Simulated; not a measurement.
# V2O4, r2SCAN: a self-consistent calculation at fixed positions

Program: an electronic-structure code (development build), plane waves with its own PAW datasets. The cell is a known structure type with other elements put in, at an estimated volume. It was generated, and needn't be a real material.

## Input

Lengths are in Å, energies in eV and positions fractional. Keys for the starting density, mixing and convergence are left out.

```yaml
crystal:
  lattice:
    - [4.54144198, 0.0, 0.0]
    - [0.0, 4.54144198, 0.0]
    - [0.0, 0.0, 2.9853245]
  atoms:
    - { symbol: V, position: [0.0, 0.0, 0.0], spin: 2.0 }
    - { symbol: V, position: [0.5, 0.5, 0.5], spin: 2.0 }
    - { symbol: O, position: [0.304, 0.304, 0.0] }
    - { symbol: O, position: [0.696, 0.696, 0.0] }
    - { symbol: O, position: [0.804, 0.196, 0.5] }
    - { symbol: O, position: [0.196, 0.804, 0.5] }
kpoints:
  mp_grid: { grid: [4, 4, 6], shift: [0.0, 0.0, 0.5] }
magnetization:
  spin_polarized: true
scf:
  occupations: { method: fermi_dirac }
hamiltonian:
  pseudopotentials: { kind: paw }
  xc: r2scan
basis:
  ecutwfc: 500
```

## Result

- Free energy: -8113.6210 eV per cell, -1352.2702 eV per atom (its zero depends on the PAW datasets)
- Energy extrapolated to zero smearing: -8113.5519 eV per cell
- Valence electrons: 50
- k-points at the start of the run: 18
- Spin: collinear
- Total spin moment of the cell: about 2.0 μB

Electrons near each atom are the smooth valence density's integral over a sphere (radii in Å: V 1.40, O 0.95). The spheres may overlap, only waves up to 11 Å⁻¹ are summed, and the values aren't ionic charges. The spin moments are the program's own, from other spheres that don't overlap.

| Atom | Electrons | Spin moment, μB |
|---|---|---|
| V 1 | 13.05 | 0.93 |
| V 2 | 13.05 | 0.93 |
| O 3 | 5.75 | -0.09 |
| O 4 | 5.75 | -0.09 |
| O 5 | 5.75 | -0.09 |
| O 6 | 5.75 | -0.09 |

Long-wave Fourier components of the smooth valence density, as its integral over the cell times exp(-iG·r), in electrons:

| h k l | d, Å | Re | Im |
|---|---|---|---|
| 1 1 0 | 3.211 | 19.0 | 0.00 |
| 1 -1 0 | 3.211 | 19.0 | 0.00 |
| 0 1 1 | 2.495 | 8.90 | 0.00 |
| 0 1 -1 | 2.495 | 8.90 | 0.00 |
| 1 0 1 | 2.495 | 8.90 | 0.00 |
| 1 0 -1 | 2.495 | 8.90 | 0.00 |
| 0 2 0 | 2.271 | 1.97 | 0.00 |
| 2 0 0 | 2.271 | 1.97 | 0.00 |
| 1 1 1 | 2.187 | -12.1 | 0.00 |
| 1 1 -1 | 2.187 | -12.1 | 0.00 |
| 1 -1 1 | 2.187 | 12.1 | 0.00 |
| 1 -1 -1 | 2.187 | 12.1 | 0.00 |
| 1 2 0 | 2.031 | 7.43 | 0.00 |
| 1 -2 0 | 2.031 | -7.43 | 0.00 |

This state isn't known to be the ground state.
